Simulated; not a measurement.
# LiTb2OsO6, PBE: a self-consistent calculation at fixed positions

Program: an electronic-structure code (development build), plane waves with its own PAW datasets. The cell is a known structure type with other elements put in, at an estimated volume. It was generated, and needn't be a real material.

## Input

Lengths are in Å, energies in eV and positions fractional. Keys for the starting density, mixing and convergence are left out.

```yaml
crystal:
  lattice:
    - [0.0, 3.82301911, 3.82301911]
    - [3.82301911, 0.0, 3.82301911]
    - [3.82301911, 3.82301911, 0.0]
  atoms:
    - { symbol: Li, position: [0.5, 0.5, 0.5] }
    - { symbol: Tb, position: [0.25, 0.25, 0.25] }
    - { symbol: Tb, position: [0.75, 0.75, 0.75] }
    - { symbol: Os, position: [0.0, 0.0, 0.0] }
    - { symbol: O, position: [0.767, 0.233, 0.233] }
    - { symbol: O, position: [0.233, 0.767, 0.233] }
    - { symbol: O, position: [0.233, 0.767, 0.767] }
    - { symbol: O, position: [0.767, 0.233, 0.767] }
    - { symbol: O, position: [0.233, 0.233, 0.767] }
    - { symbol: O, position: [0.767, 0.767, 0.233] }
kpoints:
  mp_grid: { grid: [4, 4, 4], shift: [0.0, 0.0, 0.0] }
magnetization:
  spin_polarized: true
scf:
  occupations: { method: fermi_dirac }
hamiltonian:
  pseudopotentials: { kind: paw }
  xc: pbe
basis:
  ecutwfc: 420
```

## Result

- Free energy: -34885.9872 eV per cell, -3488.5987 eV per atom (its zero depends on the PAW datasets)
- Energy extrapolated to zero smearing: -34885.7323 eV per cell
- Valence electrons: 93
- k-points at the start of the run: 36 (the crystal's symmetry wasn't imposed)
- Spin: collinear
- Total spin moment of the cell: about 12.1 μB

Electrons near each atom are the smooth valence density's integral over a sphere (radii in Å: Li 1.40, Tb 1.40, Os 1.40, O 0.95). The spheres may overlap, only waves up to 11 Å⁻¹ are summed, and the values aren't ionic charges. The spin moments are the program's own, from other spheres that don't overlap.

| Atom | Electrons | Spin moment, μB |
|---|---|---|
| Li 1 | 3.71 | 0.00 |
| Tb 2 | 16.61 | 5.65 |
| Tb 3 | 16.61 | 5.65 |
| Os 4 | 17.80 | 0.24 |
| O 5 | 5.85 | 0.02 |
| O 6 | 5.85 | 0.02 |
| O 7 | 5.85 | 0.02 |
| O 8 | 5.85 | 0.02 |
| O 9 | 5.85 | 0.02 |
| O 10 | 5.85 | 0.02 |

Long-wave Fourier components of the smooth valence density, as its integral over the cell times exp(-iG·r), in electrons:

| h k l | d, Å | Re | Im |
|---|---|---|---|
| 0 0 1 | 4.414 | 12.8 | 0.00 |
| 0 1 0 | 4.414 | 12.8 | 0.00 |
| 1 0 0 | 4.414 | 12.8 | 0.00 |
| 1 1 1 | 4.414 | 12.8 | 0.00 |
| 0 1 1 | 3.823 | -3.62 | 0.00 |
| 1 0 1 | 3.823 | -3.62 | 0.00 |
| 1 1 0 | 3.823 | -3.62 | 0.00 |
| 0 1 -1 | 2.703 | 23.0 | 0.00 |
| 1 0 -1 | 2.703 | 23.0 | 0.00 |
| 1 1 2 | 2.703 | 23.0 | 0.00 |
| 1 2 1 | 2.703 | 23.0 | 0.00 |
| 1 -1 0 | 2.703 | 23.0 | 0.00 |
| 2 1 1 | 2.703 | 23.0 | 0.00 |
| 0 1 2 | 2.305 | 4.13 | 0.00 |

This state isn't known to be the ground state. An open f shell has many self-consistent states, and a run often ends in a higher one.
